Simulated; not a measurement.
# BiF8Cr2Ag, a composed functional: a self-consistent calculation at fixed positions

Program: an electronic-structure code (development build), plane waves with its own PAW datasets. The cell is a known structure type with other elements put in, then strained and with its atoms displaced. It was generated, and needn't be a real material.

## Input

Lengths are in Å, energies in eV and positions fractional. Keys for the starting density, mixing and convergence are left out.

```yaml
crystal:
  lattice:
    - [-0.005375, 5.480336, -0.006526]
    - [5.488239, -0.005375, 0.005782]
    - [2.734689, 2.74509, -6.410111]
  atoms:
    - { symbol: Bi, position: [0.519209, 0.531735, 0.992828] }
    - { symbol: F, position: [0.216855, 0.336546, 0.827765] }
    - { symbol: F, position: [0.668096, 0.025279, 0.146783] }
    - { symbol: F, position: [0.964176, 0.819052, 0.845938] }
    - { symbol: F, position: [0.162172, 0.779933, 0.158803] }
    - { symbol: Cr, position: [0.001976, 0.019402, 0.992605] }
    - { symbol: F, position: [0.790044, 0.397654, 0.663871] }
    - { symbol: F, position: [0.58043, 0.442866, 0.329281] }
    - { symbol: F, position: [0.532246, 0.901254, 0.660437] }
    - { symbol: F, position: [0.07988, 0.190345, 0.341303] }
    - { symbol: Ag, position: [0.243082, 0.7617, 0.493481] }
    - { symbol: Cr, position: [0.746425, 0.27868, 0.501956] }
kpoints:
  mp_grid: { grid: [4, 4, 3], shift: [0.0, 0.0, 0.0] }
magnetization:
  spin_polarized: false
scf:
  occupations: { method: gaussian, width: 0.0186 }
  lower_state_search: "off"
hamiltonian:
  pseudopotentials: { kind: paw }
  xc: { exchange: r2scan, correlation: pbe }
basis:
  ecutwfc: 500
```

## Result

- Free energy: -33252.0786 eV per cell, -2771.0065 eV per atom (its zero depends on the PAW datasets)
- Energy extrapolated to zero smearing: -33252.0786 eV per cell
- Valence electrons: 118
- k-points at the start of the run: 26
- Spin: not polarised

Electrons near each atom are the smooth valence density's integral over a sphere (radii in Å: Bi 1.40, F 0.96, Cr 1.40, Ag 1.40). The spheres may overlap, only waves up to 11 Å⁻¹ are summed, and the values aren't ionic charges.

| Atom | Electrons |
|---|---|
| Bi 1 | 12.36 |
| F 2 | 6.76 |
| F 3 | 6.77 |
| F 4 | 6.74 |
| F 5 | 6.72 |
| Cr 6 | 14.34 |
| F 7 | 6.84 |
| F 8 | 6.76 |
| F 9 | 6.70 |
| F 10 | 6.72 |
| Ag 11 | 17.70 |
| Cr 12 | 14.45 |

Long-wave Fourier components of the smooth valence density, as its integral over the cell times exp(-iG·r), in electrons:

| h k l | d, Å | Re | Im |
|---|---|---|---|
| 0 0 1 | 6.410 | -3.92 | 0.91 |
| 0 1 0 | 5.049 | 3.10 | 2.71 |
| 1 0 1 | 5.043 | 3.40 | 2.47 |
| 0 1 1 | 5.042 | 5.77 | 0.62 |
| 1 0 0 | 5.035 | 4.06 | -0.50 |
| 1 -1 0 | 3.882 | -5.12 | -1.95 |
| 1 1 1 | 3.874 | -5.40 | 0.46 |
| 0 1 -1 | 3.375 | 8.87 | 6.86 |
| 1 0 2 | 3.374 | 12.2 | 7.88 |
| 0 1 2 | 3.368 | 10.4 | -2.69 |
| 1 0 -1 | 3.366 | 9.13 | -2.32 |
| 1 -1 1 | 3.325 | 40.4 | 5.00 |
| 1 1 2 | 3.316 | 40.1 | -1.89 |
| 1 -1 -1 | 3.316 | 41.8 | 4.68 |

This state isn't known to be the ground state.
